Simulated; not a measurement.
# Bi2Pd4O8Li2Be4Zn2Si2Cl8, r2SCAN: a self-consistent calculation at fixed positions

Program: an electronic-structure code (development build), plane waves with its own PAW datasets. The cell is a stack of two films. It was generated, and needn't be a real material.

## Input

Lengths are in Å, energies in eV and positions fractional. Keys for the starting density, mixing and convergence are left out.

```yaml
crystal:
  lattice:
    - [7.305588, -0.04243, -0.050479]
    - [-0.039319, 6.721433, -0.003984]
    - [-0.076356, -0.006503, 11.088585]
  atoms:
    - { symbol: Bi, position: [0.614996, 0.927958, 0.145501] }
    - { symbol: Bi, position: [0.11469, 0.427452, 0.149805] }
    - { symbol: Pd, position: [0.362239, 0.683222, 0.339444] }
    - { symbol: Pd, position: [0.86063, 0.676454, 0.338356] }
    - { symbol: Pd, position: [0.865268, 0.178643, 0.339857] }
    - { symbol: Pd, position: [0.3668, 0.177598, 0.340579] }
    - { symbol: O, position: [0.615773, 0.658707, 0.047229] }
    - { symbol: O, position: [0.88349, 0.93231, 0.047787] }
    - { symbol: O, position: [0.617757, 0.204684, 0.043417] }
    - { symbol: O, position: [0.337406, 0.931478, 0.044224] }
    - { symbol: O, position: [0.113159, 0.704301, 0.249478] }
    - { symbol: O, position: [0.386669, 0.425929, 0.243998] }
    - { symbol: O, position: [0.120288, 0.155851, 0.247525] }
    - { symbol: O, position: [0.842237, 0.429076, 0.249269] }
    - { symbol: Li, position: [0.115551, 0.928357, 0.147065] }
    - { symbol: Li, position: [0.615379, 0.429438, 0.148601] }
    - { symbol: Be, position: [0.577278, 0.744865, 0.787493] }
    - { symbol: Be, position: [0.582701, 0.395798, 0.492937] }
    - { symbol: Be, position: [0.085641, 0.739033, 0.793369] }
    - { symbol: Be, position: [0.077448, 0.395844, 0.494603] }
    - { symbol: Zn, position: [0.332961, 0.917258, 0.497163] }
    - { symbol: Zn, position: [0.836172, 0.223932, 0.791196] }
    - { symbol: Si, position: [0.333032, 0.248229, 0.798177] }
    - { symbol: Si, position: [0.83254, 0.893176, 0.505188] }
    - { symbol: Cl, position: [0.333922, 0.935976, 0.863457] }
    - { symbol: Cl, position: [0.835836, 0.203426, 0.572637] }
    - { symbol: Cl, position: [0.334951, 0.246523, 0.589056] }
    - { symbol: Cl, position: [0.83385, 0.893527, 0.889093] }
    - { symbol: Cl, position: [0.599243, 0.741949, 0.566827] }
    - { symbol: Cl, position: [0.570883, 0.39481, 0.865159] }
    - { symbol: Cl, position: [0.066905, 0.739136, 0.568249] }
    - { symbol: Cl, position: [0.098597, 0.398176, 0.863554] }
kpoints:
  mp_grid: { grid: [3, 3, 2], shift: [0.5, 0.5, 0.0] }
magnetization:
  spin_polarized: false
scf:
  occupations: { method: fermi_dirac }
  lower_state_search: "off"
hamiltonian:
  pseudopotentials: { kind: paw }
  xc: r2scan
basis:
  ecutwfc: 500
```

## Result

- Free energy: -74673.6784 eV per cell, -2333.5525 eV per atom (its zero depends on the PAW datasets)
- Energy extrapolated to zero smearing: -74673.4398 eV per cell
- Valence electrons: 252
- k-points at the start of the run: 10
- Spin: not polarised

Electrons near each atom are the smooth valence density's integral over a sphere (radii in Å: Bi 1.40, Pd 1.40, O 0.95, Li 1.40, Be 1.31, Zn 1.40, Si 1.40, Cl 1.28). The spheres may overlap, only waves up to 11 Å⁻¹ are summed, and the values aren't ionic charges.

| Atom | Electrons |
|---|---|
| Bi 1 | 12.79 |
| Bi 2 | 12.82 |
| Pd 3 | 17.34 |
| Pd 4 | 17.47 |
| Pd 5 | 17.34 |
| Pd 6 | 17.38 |
| O 7 | 5.57 |
| O 8 | 5.63 |
| O 9 | 5.55 |
| O 10 | 5.54 |
| O 11 | 5.67 |
| O 12 | 5.69 |
| O 13 | 5.69 |
| O 14 | 5.72 |
| Li 15 | 3.77 |
| Li 16 | 3.74 |
| Be 17 | 1.27 |
| Be 18 | 1.31 |
| Be 19 | 1.26 |
| Be 20 | 1.29 |
| Zn 21 | 11.46 |
| Zn 22 | 11.14 |
| Si 23 | 3.75 |
| Si 24 | 3.95 |
| Cl 25 | 6.30 |
| Cl 26 | 6.36 |
| Cl 27 | 6.32 |
| Cl 28 | 6.33 |
| Cl 29 | 6.37 |
| Cl 30 | 6.29 |
| Cl 31 | 6.36 |
| Cl 32 | 6.34 |

Long-wave Fourier components of the smooth valence density, as its integral over the cell times exp(-iG·r), in electrons:

| h k l | d, Å | Re | Im |
|---|---|---|---|
| 0 0 1 | 11.088 | -12.7 | -67.7 |
| 1 0 0 | 7.305 | -0.22 | 0.44 |
| 0 1 0 | 6.721 | 13.9 | -6.31 |
| 1 0 -1 | 6.139 | 7.03 | 15.3 |
| 1 0 1 | 6.062 | -12.8 | 11.9 |
| 0 1 -1 | 5.751 | -10.2 | -13.5 |
| 0 1 1 | 5.744 | 8.59 | 2.61 |
| 0 0 2 | 5.544 | -24.1 | 28.6 |
| 1 -1 0 | 4.975 | -14.1 | 10.8 |
| 1 1 0 | 4.918 | -6.45 | -5.52 |
| 1 -1 -1 | 4.553 | -0.71 | 11.3 |
| 1 -1 1 | 4.525 | 6.98 | 11.5 |
| 1 1 -1 | 4.512 | -8.21 | -6.00 |
| 1 1 1 | 4.478 | -2.12 | 24.2 |

This state isn't known to be the ground state.
